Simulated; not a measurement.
# IrMg, PBE: a self-consistent calculation at fixed positions

Program: an electronic-structure code (development build), plane waves with its own PAW datasets. The cell is a known structure type with other elements put in, then strained and with its atoms displaced. It was generated, and needn't be a real material.

## Input

Lengths are in Å, energies in eV and positions fractional. Keys for the starting density, mixing and convergence are left out.

```yaml
crystal:
  lattice:
    - [3.146207, 0.023277, 0.007272]
    - [0.023277, 3.053473, 0.052732]
    - [0.007272, 0.052732, 3.057045]
  atoms:
    - { symbol: Ir, position: [0.547298, 0.521018, 0.538318] }
    - { symbol: Mg, position: [0.968395, 0.926568, 0.085168] }
kpoints:
  mp_grid: { grid: [6, 6, 6], shift: [0.5, 0.0, 0.5] }
magnetization:
  spin_polarized: false
scf:
  occupations: { method: fermi_dirac }
  lower_state_search: "off"
hamiltonian:
  pseudopotentials: { kind: paw }
  xc: pbe
basis:
  ecutwfc: 420
```

## Result

- Free energy: -13858.8215 eV per cell, -6929.4108 eV per atom (its zero depends on the PAW datasets)
- Energy extrapolated to zero smearing: -13858.7966 eV per cell
- Valence electrons: 27
- k-points at the start of the run: 108
- Spin: not polarised

Electrons near each atom are the smooth valence density's integral over a sphere (radii in Å: Ir 1.40, Mg 1.40). The spheres may overlap, only waves up to 11 Å⁻¹ are summed, and the values aren't ionic charges.

| Atom | Electrons |
|---|---|
| Ir 1 | 16.03 |
| Mg 2 | 9.83 |

Long-wave Fourier components of the smooth valence density, as its integral over the cell times exp(-iG·r), in electrons:

| h k l | d, Å | Re | Im |
|---|---|---|---|
| 1 0 0 | 3.146 | -2.82 | 4.55 |
| 0 0 1 | 3.056 | -3.68 | -1.28 |
| 0 1 0 | 3.052 | -3.59 | 4.60 |
| 1 1 0 | 2.207 | 10.9 | 0.94 |
| 0 1 1 | 2.197 | 12.3 | -2.88 |
| 1 0 1 | 2.197 | 11.5 | -5.44 |
| 1 0 -1 | 2.187 | 11.1 | 3.67 |
| 1 -1 0 | 2.174 | 12.3 | -2.65 |
| 0 1 -1 | 2.123 | 9.47 | 5.66 |
| 1 1 1 | 1.813 | 1.63 | 3.59 |
| 1 -1 -1 | 1.790 | 0.56 | 1.08 |
| 1 1 -1 | 1.766 | -2.40 | 5.71 |
| 1 -1 1 | 1.754 | -0.36 | -2.02 |
| 2 0 0 | 1.573 | 7.11 | 0.02 |

This state isn't known to be the ground state.
